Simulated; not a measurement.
# Pd6Eu9, r2SCAN: a self-consistent calculation at fixed positions

Program: an electronic-structure code (development build), plane waves with its own PAW datasets. The cell is a slab in vacuum. It was generated, and needn't be a real material.

## Input

Lengths are in Å, energies in eV and positions fractional. Keys for the starting density, mixing and convergence are left out.

```yaml
crystal:
  lattice:
    - [8.309268, 0.0, 0.0]
    - [2.818514, -7.540385, 0.0]
    - [0.0, 0.0, 15.956674]
  atoms:
    - { symbol: Pd, position: [0.633039, 0.813249, 0.312235] }
    - { symbol: Pd, position: [0.657069, 0.103234, 0.013615] }
    - { symbol: Pd, position: [0.118937, 0.510559, 0.101891] }
    - { symbol: Pd, position: [0.706957, 0.453388, 0.239756] }
    - { symbol: Pd, position: [0.409981, 0.953733, 0.057592] }
    - { symbol: Pd, position: [0.197205, 0.75907, 0.427749] }
    - { symbol: Eu, position: [0.493997, 0.548322, 0.055378] }
    - { symbol: Eu, position: [0.507713, 0.509012, 0.391868] }
    - { symbol: Eu, position: [0.787507, 0.763929, 0.156504] }
    - { symbol: Eu, position: [0.977422, 0.535545, 0.327756] }
    - { symbol: Eu, position: [0.470069, 0.163489, 0.208517] }
    - { symbol: Eu, position: [0.362478, 0.050175, 0.434211] }
    - { symbol: Eu, position: [0.275553, 0.764069, 0.212649] }
    - { symbol: Eu, position: [0.835447, 0.073552, 0.348851] }
    - { symbol: Eu, position: [0.960162, 0.206243, 0.123433] }
kpoints:
  mp_grid: { grid: [3, 3, 1], shift: [0.5, 0.0, 0.0] }
magnetization:
  spin_polarized: false
scf:
  occupations: { method: fermi_dirac, width: 0.0327 }
hamiltonian:
  pseudopotentials: { kind: paw }
  xc: r2scan
basis:
  ecutwfc: 500
```

## Result

- Free energy: -120866.7961 eV per cell, -8057.7864 eV per atom (its zero depends on the PAW datasets)
- Energy extrapolated to zero smearing: -120866.6632 eV per cell
- Valence electrons: 261
- k-points at the start of the run: 5
- Spin: not polarised

Electrons near each atom are the smooth valence density's integral over a sphere (radii in Å: Pd 1.40, Eu 1.40). The spheres may overlap, only waves up to 11 Å⁻¹ are summed, and the values aren't ionic charges.

| Atom | Electrons |
|---|---|
| Pd 1 | 17.32 |
| Pd 2 | 17.08 |
| Pd 3 | 17.15 |
| Pd 4 | 17.28 |
| Pd 5 | 17.14 |
| Pd 6 | 17.20 |
| Eu 7 | 14.66 |
| Eu 8 | 14.73 |
| Eu 9 | 14.71 |
| Eu 10 | 14.67 |
| Eu 11 | 14.62 |
| Eu 12 | 14.65 |
| Eu 13 | 14.64 |
| Eu 14 | 14.63 |
| Eu 15 | 14.61 |

Long-wave Fourier components of the smooth valence density, as its integral over the cell times exp(-iG·r), in electrons:

| h k l | d, Å | Re | Im |
|---|---|---|---|
| 0 0 1 | 15.957 | 26.3 | -169 |
| 0 0 2 | 7.978 | -5.30 | -7.52 |
| 1 0 0 | 7.783 | -37.9 | 11.0 |
| 0 1 0 | 7.540 | 2.45 | 23.2 |
| 1 0 1 | 6.995 | 6.95 | 27.7 |
| 1 0 -1 | 6.995 | -27.8 | 0.69 |
| 0 1 1 | 6.817 | 21.1 | -7.11 |
| 0 1 -1 | 6.817 | -19.3 | -28.0 |
| 1 1 0 | 6.717 | -0.10 | -3.31 |
| 1 1 1 | 6.191 | -23.1 | 11.4 |
| 1 1 -1 | 6.191 | -5.95 | 1.36 |
| 1 0 2 | 5.571 | -22.9 | -37.7 |
| 1 0 -2 | 5.571 | -11.2 | -26.7 |
| 0 1 2 | 5.480 | 9.54 | -2.26 |

This state isn't known to be the ground state.
